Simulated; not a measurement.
# CIr2B2Ce, PBE: a self-consistent calculation at fixed positions

Program: an electronic-structure code (development build), plane waves with its own PAW datasets. The cell is a known structure type with other elements put in, then strained and with its atoms displaced. It was generated, and needn't be a real material.

## Input

Lengths are in Å, energies in eV and positions fractional. Keys for the starting density, mixing and convergence are left out.

```yaml
crystal:
  lattice:
    - [-0.020814, 3.944963, 0.006543]
    - [3.965184, -0.020814, 0.009396]
    - [1.959745, 1.953411, -5.190929]
  atoms:
    - { symbol: C, position: [0.995094, 0.008092, 0.998873] }
    - { symbol: Ir, position: [0.716095, 0.239254, 0.54966] }
    - { symbol: Ir, position: [0.280176, 0.760133, 0.478252] }
    - { symbol: B, position: [0.121974, 0.167924, 0.692271] }
    - { symbol: B, position: [0.851991, 0.805362, 0.293235] }
    - { symbol: Ce, position: [0.483828, 0.533834, 0.023057] }
kpoints:
  mp_grid: { grid: [5, 5, 4], shift: [0.5, 0.0, 0.5] }
magnetization:
  spin_polarized: false
scf:
  occupations: { method: fermi_dirac }
  lower_state_search: "off"
hamiltonian:
  pseudopotentials: { kind: paw }
  xc: pbe
basis:
  ecutwfc: 420
```

## Result

- Free energy: -31011.6601 eV per cell, -5168.6100 eV per atom (its zero depends on the PAW datasets)
- Energy extrapolated to zero smearing: -31011.5895 eV per cell
- Valence electrons: 56
- k-points at the start of the run: 50
- Spin: not polarised

Electrons near each atom are the smooth valence density's integral over a sphere (radii in Å: C 1.06, Ir 1.40, B 1.15, Ce 1.40). The spheres may overlap, only waves up to 11 Å⁻¹ are summed, and the values aren't ionic charges.

| Atom | Electrons |
|---|---|
| C 1 | 3.98 |
| Ir 2 | 16.28 |
| Ir 3 | 16.22 |
| B 4 | 3.43 |
| B 5 | 3.32 |
| Ce 6 | 9.31 |

Long-wave Fourier components of the smooth valence density, as its integral over the cell times exp(-iG·r), in electrons:

| h k l | d, Å | Re | Im |
|---|---|---|---|
| 0 0 1 | 5.199 | -17.1 | 1.13 |
| 0 1 0 | 3.711 | -0.12 | 1.29 |
| 0 1 1 | 3.699 | 3.47 | 2.07 |
| 1 0 0 | 3.692 | -5.64 | -0.39 |
| 1 0 1 | 3.684 | -2.05 | 0.65 |
| 1 -1 0 | 2.811 | -10.0 | 1.31 |
| 1 1 1 | 2.782 | -9.97 | 0.86 |
| 0 1 -1 | 2.616 | -8.39 | -0.37 |
| 1 0 -1 | 2.608 | 3.77 | -0.19 |
| 0 1 2 | 2.603 | -9.04 | 2.34 |
| 0 0 2 | 2.599 | 18.5 | -3.77 |
| 1 0 2 | 2.599 | 0.77 | -0.31 |
| 1 -1 1 | 2.474 | 19.6 | -0.60 |
| 1 -1 -1 | 2.472 | 19.3 | 2.87 |

This state isn't known to be the ground state.
